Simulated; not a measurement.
# Cu3N, a composed functional: a self-consistent calculation at fixed positions

Program: an electronic-structure code (development build), plane waves with its own PAW datasets. The cell is strained, with displaced atoms. It was generated, and needn't be a real material.

## Input

Lengths are in Å, energies in eV and positions fractional. Keys for the starting density, mixing and convergence are left out.

```yaml
crystal:
  lattice:
    - [3.799373, -0.029038, 0.018401]
    - [-0.029038, 3.910208, 0.049275]
    - [0.018401, 0.049275, 3.810894]
  atoms:
    - { symbol: Cu, position: [0.492225, 0.989524, 0.030158], spin: 1.0 }
    - { symbol: Cu, position: [0.014493, 0.476393, 0.000347], spin: 1.0 }
    - { symbol: Cu, position: [0.021264, 0.053414, 0.505147], spin: 1.0 }
    - { symbol: "N", position: [0.968673, 0.026479, 0.019094], spin: 0.0 }
kpoints:
  mp_grid: { grid: [3, 3, 3], shift: [0, 0, 0] }
magnetization:
  spin_polarized: true
scf:
  occupations: { method: fermi_dirac }
hamiltonian:
  pseudopotentials: { kind: paw }
  xc: { exchange: pbe, correlation: pbe, exx: { coeff: 0.433 } }
basis:
  ecutwfc: 420
```

## Result

The hybrid ran on the mesh above. Its free energy and density were then corrected to a 5×5×5 mesh, by adding the change that a PBE run showed between the two meshes.

- Free energy: -20254.0460 eV per cell, -5063.5115 eV per atom (its zero depends on the PAW datasets)
- Valence electrons: 62
- k-points at the start of the run: 14
- Spin: collinear, with every site's spin moment under 0.01 μB

Electrons near each atom are the smooth valence density's integral over a sphere (radii in Å: Cu 1.40, N 1.02). The spheres may overlap, only waves up to 11 Å⁻¹ are summed, and the values aren't ionic charges.

| Atom | Electrons |
|---|---|
| Cu 1 | 19.12 |
| Cu 2 | 19.07 |
| Cu 3 | 19.07 |
| N 4 | 5.18 |

Long-wave Fourier components of the smooth valence density, as its integral over the cell times exp(-iG·r), in electrons:

| h k l | d, Å | Re | Im |
|---|---|---|---|
| 0 1 0 | 3.909 | 19.3 | -7.32 |
| 0 0 1 | 3.810 | 19.6 | -3.01 |
| 1 0 0 | 3.799 | 19.7 | -3.58 |
| 0 1 1 | 2.764 | -10.0 | 0.37 |
| 1 -1 0 | 2.745 | -11.0 | 7.54 |
| 1 1 0 | 2.704 | -12.2 | -8.60 |
| 1 0 1 | 2.704 | -10.6 | 3.21 |
| 0 1 -1 | 2.694 | -10.5 | 5.43 |
| 1 0 -1 | 2.677 | -10.5 | -2.12 |
| 1 -1 -1 | 2.239 | -34.4 | -0.94 |
| 1 1 1 | 2.231 | -33.3 | 6.02 |
| 1 -1 1 | 2.216 | -34.0 | 4.02 |
| 1 1 -1 | 2.179 | -32.7 | 1.15 |
| 0 2 0 | 1.954 | 32.7 | -2.81 |

This state isn't known to be the ground state.
